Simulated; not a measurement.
# Ce4Sb3ZnAu4, PBE: a self-consistent calculation at fixed positions

Program: an electronic-structure code (development build), plane waves with its own PAW datasets. The cell is a crystal's, with a point defect. It was generated, and needn't be a real material.

## Input

Lengths are in Å, energies in eV and positions fractional. Keys for the starting density, mixing and convergence are left out.

```yaml
crystal:
  lattice:
    - [4.523302, -0.00185, -0.000786]
    - [-2.263248, 3.916922, 0.002408]
    - [-0.002834, 0.008391, 16.299067]
  atoms:
    - { symbol: Ce, position: [0.995275, 0.007551, 0.000768] }
    - { symbol: Ce, position: [0.996488, 0.99511, 0.497448] }
    - { symbol: Sb, position: [0.322329, 0.664684, 0.116972] }
    - { symbol: Sb, position: [0.660647, 0.306974, 0.620436] }
    - { symbol: Zn, position: [0.314636, 0.668338, 0.392691] }
    - { symbol: Sb, position: [0.653951, 0.343324, 0.885461] }
    - { symbol: Au, position: [0.702684, 0.338495, 0.152938] }
    - { symbol: Au, position: [0.319042, 0.657609, 0.658166] }
    - { symbol: Au, position: [0.66567, 0.353843, 0.341315] }
    - { symbol: Au, position: [0.324165, 0.688628, 0.835918] }
    - { symbol: Ce, position: [0.002814, 0.995511, 0.251803] }
    - { symbol: Ce, position: [0.982404, 0.990964, 0.750556] }
kpoints:
  mp_grid: { grid: [5, 5, 2], shift: [0.5, 0.5, 0.0] }
magnetization:
  spin_polarized: false
scf:
  occupations: { method: fermi_dirac }
  lower_state_search: "off"
hamiltonian:
  pseudopotentials: { kind: paw }
  xc: pbe
basis:
  ecutwfc: 420
```

## Result

- Free energy: -101680.0065 eV per cell, -8473.3339 eV per atom (its zero depends on the PAW datasets)
- Energy extrapolated to zero smearing: -101679.4946 eV per cell
- Valence electrons: 181
- k-points at the start of the run: 26
- Spin: not polarised

Electrons near each atom are the smooth valence density's integral over a sphere (radii in Å: Ce 1.40, Sb 1.40, Zn 1.40, Au 1.40). The spheres may overlap, only waves up to 11 Å⁻¹ are summed, and the values aren't ionic charges.

| Atom | Electrons |
|---|---|
| Ce 1 | 9.33 |
| Ce 2 | 9.28 |
| Sb 3 | 13.37 |
| Sb 4 | 13.33 |
| Zn 5 | 11.25 |
| Sb 6 | 13.30 |
| Au 7 | 18.08 |
| Au 8 | 18.08 |
| Au 9 | 17.90 |
| Au 10 | 18.06 |
| Ce 11 | 9.35 |
| Ce 12 | 9.43 |

Long-wave Fourier components of the smooth valence density, as its integral over the cell times exp(-iG·r), in electrons:

| h k l | d, Å | Re | Im |
|---|---|---|---|
| 0 0 1 | 16.299 | 1.88 | 2.95 |
| 0 0 2 | 8.149 | -22.4 | -3.21 |
| 0 0 3 | 5.433 | -1.21 | -3.49 |
| 0 0 4 | 4.075 | -51.7 | 0.65 |
| 1 -1 0 | 3.918 | -27.5 | -2.56 |
| 0 1 0 | 3.916 | -22.9 | 0.68 |
| 1 0 0 | 3.916 | -17.8 | 0.73 |
| 1 -1 -1 | 3.811 | 15.0 | 1.63 |
| 1 -1 1 | 3.809 | -17.4 | -1.85 |
| 0 1 1 | 3.808 | -16.5 | 2.15 |
| 1 0 1 | 3.807 | 18.3 | -2.10 |
| 1 0 -1 | 3.807 | -17.4 | 4.99 |
| 0 1 -1 | 3.807 | 16.0 | -2.36 |
| 1 -1 -2 | 3.533 | 3.40 | -4.73 |

This state isn't known to be the ground state.
